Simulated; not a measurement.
# CH4, ωPBEh: a self-consistent calculation at fixed positions

Program: an electronic-structure code (development build), plane waves with its own PAW datasets. The system is an isolated atom, molecule or cluster in a periodic box.

## Input

Lengths are in Å, energies in eV and positions fractional. Keys for the starting density, mixing and convergence are left out.

```yaml
crystal:
  lattice:
    - [9.149569, 0.0, 0.0]
    - [0.0, 9.328062, 0.0]
    - [0.0, 0.0, 9.234991]
  atoms:
    - { symbol: C, position: [0.473363486, 0.50876633, 0.490349622], spin: 1.0 }
    - { symbol: H, position: [0.47819862, 0.589173603, 0.415144482] }
    - { symbol: H, position: [0.432626078, 0.410826397, 0.453723554] }
    - { symbol: H, position: [0.588974627, 0.487341584, 0.529941941] }
    - { symbol: H, position: [0.411025373, 0.542192539, 0.584855518] }
kpoints:
  mp_grid: { grid: [1, 1, 1], shift: [0, 0, 0] }
magnetization:
  spin_polarized: true
scf:
  occupations: { method: methfessel_paxton, width: 0.0177 }
hamiltonian:
  pseudopotentials: { kind: paw }
  xc: wpbeh
basis:
  ecutwfc: 420
total_charge: 1
```

## Result

- Free energy: -304.4622 eV per cell, -60.8924 eV per atom (its zero depends on the PAW datasets)
- Valence electrons: 7
- k-points at the start of the run: 1
- Spin: collinear
- Total spin moment of the cell: about 1.0 μB

Electrons near each atom are the smooth valence density's integral over a sphere (radii in Å: C 1.06, H 0.66). The spheres may overlap, only waves up to 11 Å⁻¹ are summed, and the values aren't ionic charges. The spin moments are the program's own, from other spheres that don't overlap.

| Atom | Electrons | Spin moment, μB |
|---|---|---|
| C 1 | 4.48 | 0.09 |
| H 2 | 0.93 | 0.01 |
| H 3 | 0.89 | 0.02 |
| H 4 | 0.58 | 0.25 |
| H 5 | 0.82 | 0.03 |

Long-wave Fourier components of the smooth valence density, as its integral over the cell times exp(-iG·r), in electrons:

| h k l | d, Å | Re | Im |
|---|---|---|---|
| 0 1 0 | 9.328 | -6.42 | 0.36 |
| 0 0 1 | 9.235 | -6.42 | -0.34 |
| 1 0 0 | 9.150 | -6.39 | -1.13 |
| 0 1 1 | 6.563 | 5.90 | -0.03 |
| 0 1 -1 | 6.563 | 5.89 | -0.55 |
| 1 1 0 | 6.532 | 5.90 | 0.67 |
| 1 -1 0 | 6.532 | 5.83 | 1.37 |
| 1 0 1 | 6.500 | 5.85 | 1.39 |
| 1 0 -1 | 6.500 | 5.88 | 0.65 |
| 1 1 1 | 5.333 | -5.43 | -0.86 |
| 1 1 -1 | 5.333 | -5.39 | -0.40 |
| 1 -1 1 | 5.333 | -5.34 | -1.55 |
| 1 -1 -1 | 5.333 | -5.40 | -0.84 |
| 0 2 0 | 4.664 | 4.94 | -0.61 |

This state isn't known to be the ground state.
